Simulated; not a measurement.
# Ca2Bi4, PBE: a self-consistent calculation at fixed positions

Program: an electronic-structure code (development build), plane waves with its own PAW datasets. The cell matches entry 7226121 of the Crystallography Open Database, at 1.025 times its volume per atom.

## Input

Lengths are in Å, energies in eV and positions fractional. Keys for the starting density, mixing and convergence are left out.

```yaml
crystal:
  lattice:
    - [4.735469, 0.0, 0.0]
    - [2.367734, -8.604398, 0.0]
    - [0.0, 0.0, -4.650478]
  atoms:
    - { symbol: Ca, position: [0.0974, 0.8052, 0.75] }
    - { symbol: Ca, position: [0.9026, 0.1948, 0.25] }
    - { symbol: Bi, position: [0.4342, 0.1316, 0.75] }
    - { symbol: Bi, position: [0.5658, 0.8684, 0.25] }
    - { symbol: Bi, position: [0.7449, 0.5102, 0.75] }
    - { symbol: Bi, position: [0.2551, 0.4898, 0.25] }
kpoints:
  mp_grid: { grid: [4, 2, 4], shift: [0.5, 0.0, 0.5] }
magnetization:
  spin_polarized: false
scf:
  occupations: { method: fermi_dirac }
  lower_state_search: "off"
hamiltonian:
  pseudopotentials: { kind: paw }
  xc: pbe
basis:
  ecutwfc: 420
```

## Result

- Free energy: -53223.1722 eV per cell, -8870.5287 eV per atom (its zero depends on the PAW datasets)
- Energy extrapolated to zero smearing: -53223.1170 eV per cell
- Valence electrons: 80
- k-points at the start of the run: 8
- Spin: not polarised

Electrons near each atom are the smooth valence density's integral over a sphere (radii in Å: Ca 1.40, Bi 1.40). The spheres may overlap, only waves up to 11 Å⁻¹ are summed, and the values aren't ionic charges.

| Atom | Electrons |
|---|---|
| Ca 1 | 8.40 |
| Ca 2 | 8.40 |
| Bi 3 | 12.85 |
| Bi 4 | 12.85 |
| Bi 5 | 12.81 |
| Bi 6 | 12.81 |

Long-wave Fourier components of the smooth valence density, as the integral over the cell of the density times exp(-iG·r), in electrons:

| h k l | d, Å | Re | Im |
|---|---|---|---|
| 0 1 0 | 8.604 | -2.64 | 0.00 |
| 1 0 0 | 4.566 | -8.95 | 0.00 |
| 1 1 0 | 4.566 | -8.95 | 0.00 |
| 0 2 0 | 4.302 | 8.38 | 0.00 |
| 0 1 1 | 4.091 | 0.93 | 0.00 |
| 0 1 -1 | 4.091 | -0.93 | 0.00 |
| 1 2 0 | 3.652 | -7.73 | 0.00 |
| 1 -1 0 | 3.652 | -7.73 | 0.00 |
| 1 0 1 | 3.258 | -3.49 | 0.00 |
| 1 0 -1 | 3.258 | 3.49 | 0.00 |
| 1 1 1 | 3.258 | 3.50 | 0.00 |
| 1 1 -1 | 3.258 | -3.50 | 0.00 |
| 0 2 1 | 3.158 | 11.4 | 0.00 |
| 0 2 -1 | 3.158 | -11.4 | 0.00 |

This state isn't known to be the ground state.
